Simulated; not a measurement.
# Ni2CaSe2, a composed functional +U: a self-consistent calculation at fixed positions

Program: an electronic-structure code (development build), plane waves with its own PAW datasets. The cell is a known structure type with other elements put in, at an estimated volume. It was generated, and needn't be a real material.

## Input

Lengths are in Å, energies in eV and positions fractional. Keys for the starting density, mixing and convergence are left out.

```yaml
crystal:
  lattice:
    - [1.982808, 3.434325, 0.0]
    - [-1.982808, 3.434325, 0.0]
    - [0.0, 0.0, 6.56541]
  atoms:
    - { symbol: Ni, position: [0.3333, 0.3334, 0.37649] }
    - { symbol: Ni, position: [0.6667, 0.6666, 0.62351] }
    - { symbol: Ca, position: [0.0, 0.0, 0.0] }
    - { symbol: Se, position: [0.3333, 0.3334, 0.7463] }
    - { symbol: Se, position: [0.6667, 0.6666, 0.2537] }
kpoints:
  mp_grid: { grid: [5, 5, 3], shift: [0.0, 0.0, 0.5] }
magnetization:
  spin_polarized: false
scf:
  occupations: { method: fermi_dirac }
  lower_state_search: "off"
hamiltonian:
  pseudopotentials: { kind: paw }
  xc: { exchange: b88, correlation: pbe }
  hubbard: { projectors: atomic, sites: [{ species: Ni, l: d, u_eff: 1.07 }] }
basis:
  ecutwfc: 420
```

## Result

- Free energy: -24480.7551 eV per cell, -4896.1510 eV per atom (its zero depends on the PAW datasets)
- Energy extrapolated to zero smearing: -24480.6685 eV per cell
- Valence electrons: 78
- k-points at the start of the run: 24
- Spin: not polarised

Electrons near each atom are the smooth valence density's integral over a sphere (radii in Å: Ni 1.38, Ca 1.40, Se 1.40). The spheres may overlap, only waves up to 11 Å⁻¹ are summed, and the values aren't ionic charges.

| Atom | Electrons |
|---|---|
| Ni 1 | 17.65 |
| Ni 2 | 17.65 |
| Ca 3 | 8.63 |
| Se 4 | 15.25 |
| Se 5 | 15.25 |

Eigenvalues of the Hubbard occupation matrices (for one spin):

- Ni 1 3d: 0.88 0.88 0.92 0.94 0.94
- Ni 2 3d: 0.88 0.88 0.92 0.94 0.94

Long-wave Fourier components of the smooth valence density, as its integral over the cell times exp(-iG·r), in electrons:

| h k l | d, Å | Re | Im |
|---|---|---|---|
| 0 0 1 | 6.565 | -16.2 | 0.00 |
| 1 1 0 | 3.434 | -20.0 | 0.00 |
| 1 0 0 | 3.434 | -20.0 | 0.00 |
| 0 1 0 | 3.434 | -20.0 | 0.00 |
| 0 0 2 | 3.283 | -16.4 | 0.00 |
| 1 1 1 | 3.043 | 13.3 | 0.00 |
| 1 1 -1 | 3.043 | 18.0 | 0.00 |
| 1 0 1 | 3.043 | 18.0 | 0.00 |
| 1 0 -1 | 3.043 | 13.3 | 0.00 |
| 0 1 1 | 3.043 | 18.0 | 0.00 |
| 0 1 -1 | 3.043 | 13.3 | 0.00 |
| 1 1 2 | 2.373 | -6.60 | 0.00 |
| 1 1 -2 | 2.373 | 33.4 | 0.00 |
| 1 0 2 | 2.373 | 33.4 | 0.00 |

This state isn't known to be the ground state.
